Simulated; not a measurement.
# Bi2Li2F8, a composed functional: a self-consistent calculation at fixed positions

Program: an electronic-structure code (development build), plane waves with its own PAW datasets. The cell is strained, with displaced atoms. It was generated, and needn't be a real material.

## Input

Lengths are in Å, energies in eV and positions fractional. Keys for the starting density, mixing and convergence are left out.

```yaml
crystal:
  lattice:
    - [-0.081938, 5.259662, -0.220483]
    - [5.22549, -0.081938, -0.105568]
    - [2.684484, 2.824257, -5.723261]
  atoms:
    - { symbol: Bi, position: [0.025245, 0.026137, 0.98548] }
    - { symbol: Bi, position: [0.740175, 0.263732, 0.495926] }
    - { symbol: Li, position: [0.49914, 0.475307, 0.989762] }
    - { symbol: Li, position: [0.234193, 0.735761, 0.499613] }
    - { symbol: F, position: [0.327128, 0.396069, 0.650883] }
    - { symbol: F, position: [0.144841, 0.267023, 0.163327] }
    - { symbol: F, position: [0.012257, 0.943408, 0.667111] }
    - { symbol: F, position: [0.721837, 0.582987, 0.153598] }
    - { symbol: F, position: [0.433701, 0.843627, 0.847718] }
    - { symbol: F, position: [0.608337, 0.963432, 0.343512] }
    - { symbol: F, position: [0.720768, 0.306895, 0.863552] }
    - { symbol: F, position: [0.064182, 0.701506, 0.32668] }
kpoints:
  mp_grid: { grid: [4, 4, 3], shift: [0.0, 0.0, 0.5] }
magnetization:
  spin_polarized: false
scf:
  occupations: { method: gaussian, width: 0.0562 }
  lower_state_search: "off"
hamiltonian:
  pseudopotentials: { kind: paw }
  xc:
    exchange: { pbe: { weight: 1.0, kappa: 0.851, mu: 0.2016 } }
    correlation: pbesol
basis:
  ecutwfc: 420
```

## Result

- Free energy: -31652.2302 eV per cell, -2637.6858 eV per atom (its zero depends on the PAW datasets)
- Energy extrapolated to zero smearing: -31652.2302 eV per cell
- Valence electrons: 92
- k-points at the start of the run: 26
- Spin: not polarised

Electrons near each atom are the smooth valence density's integral over a sphere (radii in Å: Bi 1.40, Li 1.40, F 0.96). The spheres may overlap, only waves up to 11 Å⁻¹ are summed, and the values aren't ionic charges.

| Atom | Electrons |
|---|---|
| Bi 1 | 12.58 |
| Bi 2 | 12.49 |
| Li 3 | 4.84 |
| Li 4 | 3.94 |
| F 5 | 6.77 |
| F 6 | 6.74 |
| F 7 | 6.69 |
| F 8 | 6.71 |
| F 9 | 6.71 |
| F 10 | 6.71 |
| F 11 | 6.73 |
| F 12 | 6.72 |

Long-wave Fourier components of the smooth valence density, as the integral over the cell of the density times exp(-iG·r), in electrons:

| h k l | d, Å | Re | Im |
|---|---|---|---|
| 0 0 1 | 5.542 | 1.45 | -0.04 |
| 1 0 1 | 4.904 | 9.66 | -9.62 |
| 0 1 1 | 4.802 | 9.22 | 6.50 |
| 0 1 0 | 4.647 | 7.69 | -8.50 |
| 1 0 0 | 4.591 | 8.03 | 7.13 |
| 1 -1 0 | 3.764 | 1.35 | -1.83 |
| 1 1 1 | 3.638 | -0.78 | -1.59 |
| 1 1 2 | 3.173 | 20.1 | 1.12 |
| 1 -1 1 | 3.159 | 16.0 | 1.51 |
| 1 0 2 | 3.149 | -5.75 | -2.26 |
| 0 1 2 | 3.078 | -4.04 | 0.18 |
| 1 -1 -1 | 3.070 | 16.4 | -2.07 |
| 0 1 -1 | 2.957 | -2.59 | -3.87 |
| 1 1 0 | 2.925 | 16.4 | -1.63 |

This state isn't known to be the ground state.
